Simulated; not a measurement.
# Rb2Cl6Mo2, r2SCAN: a self-consistent calculation at fixed positions

Program: an electronic-structure code (development build), plane waves with its own PAW datasets. The cell is a known structure type with other elements put in, at an estimated volume. It was generated, and needn't be a real material.

## Input

Lengths are in Å, energies in eV and positions fractional. Keys for the starting density, mixing and convergence are left out.

```yaml
crystal:
  lattice:
    - [7.181749, 0.0, 0.0]
    - [-3.590875, 6.219582, 0.0]
    - [0.0, 0.0, 6.095982]
  atoms:
    - { symbol: Rb, position: [0.3333, 0.6667, 0.75] }
    - { symbol: Rb, position: [0.6666, 0.3333, 0.25] }
    - { symbol: Cl, position: [0.164, 0.328, 0.25] }
    - { symbol: Cl, position: [0.836, 0.164, 0.75] }
    - { symbol: Cl, position: [0.672, 0.836, 0.25] }
    - { symbol: Cl, position: [0.836, 0.672, 0.75] }
    - { symbol: Cl, position: [0.164, 0.836, 0.25] }
    - { symbol: Cl, position: [0.328, 0.164, 0.75] }
    - { symbol: Mo, position: [0.0, 0.0, 0.0] }
    - { symbol: Mo, position: [0.0, 0.0, 0.5] }
kpoints:
  mp_grid: { grid: [3, 3, 3], shift: [0.0, 0.0, 0.5] }
magnetization:
  spin_polarized: false
scf:
  occupations: { method: fermi_dirac }
  lower_state_search: "off"
hamiltonian:
  pseudopotentials: { kind: paw }
  xc: r2scan
basis:
  ecutwfc: 500
```

## Result

- Free energy: -23004.5159 eV per cell, -2300.4516 eV per atom (its zero depends on the PAW datasets)
- Energy extrapolated to zero smearing: -23004.2750 eV per cell
- Valence electrons: 88
- k-points at the start of the run: 8
- Spin: not polarised

Electrons near each atom are the smooth valence density's integral over a sphere (radii in Å: Rb 1.40, Cl 1.28, Mo 1.40). The spheres may overlap, only waves up to 11 Å⁻¹ are summed, and the values aren't ionic charges.

| Atom | Electrons |
|---|---|
| Rb 1 | 7.43 |
| Rb 2 | 7.43 |
| Cl 3 | 6.27 |
| Cl 4 | 6.27 |
| Cl 5 | 6.27 |
| Cl 6 | 6.27 |
| Cl 7 | 6.27 |
| Cl 8 | 6.27 |
| Mo 9 | 12.47 |
| Mo 10 | 12.47 |

Long-wave Fourier components of the smooth valence density, as its integral over the cell times exp(-iG·r), in electrons:

| h k l | d, Å | Re | Im |
|---|---|---|---|
| 0 1 0 | 6.220 | 23.4 | 0.00 |
| 1 0 0 | 6.220 | 23.4 | 0.00 |
| 1 -1 0 | 6.220 | 23.4 | 0.00 |
| 0 1 1 | 4.354 | -1.76 | 0.00 |
| 0 1 -1 | 4.354 | 1.76 | 0.00 |
| 1 0 1 | 4.354 | 1.76 | 0.00 |
| 1 0 -1 | 4.354 | -1.76 | 0.00 |
| 1 -1 1 | 4.354 | -1.76 | 0.00 |
| 1 -1 -1 | 4.354 | 1.76 | 0.00 |
| 1 1 0 | 3.591 | 19.4 | 0.00 |
| 1 -2 0 | 3.591 | 19.4 | 0.00 |
| 2 -1 0 | 3.591 | 19.4 | 0.01 |
| 0 2 0 | 3.110 | 0.63 | 0.00 |
| 2 0 0 | 3.110 | 0.64 | 0.00 |

This state isn't known to be the ground state.
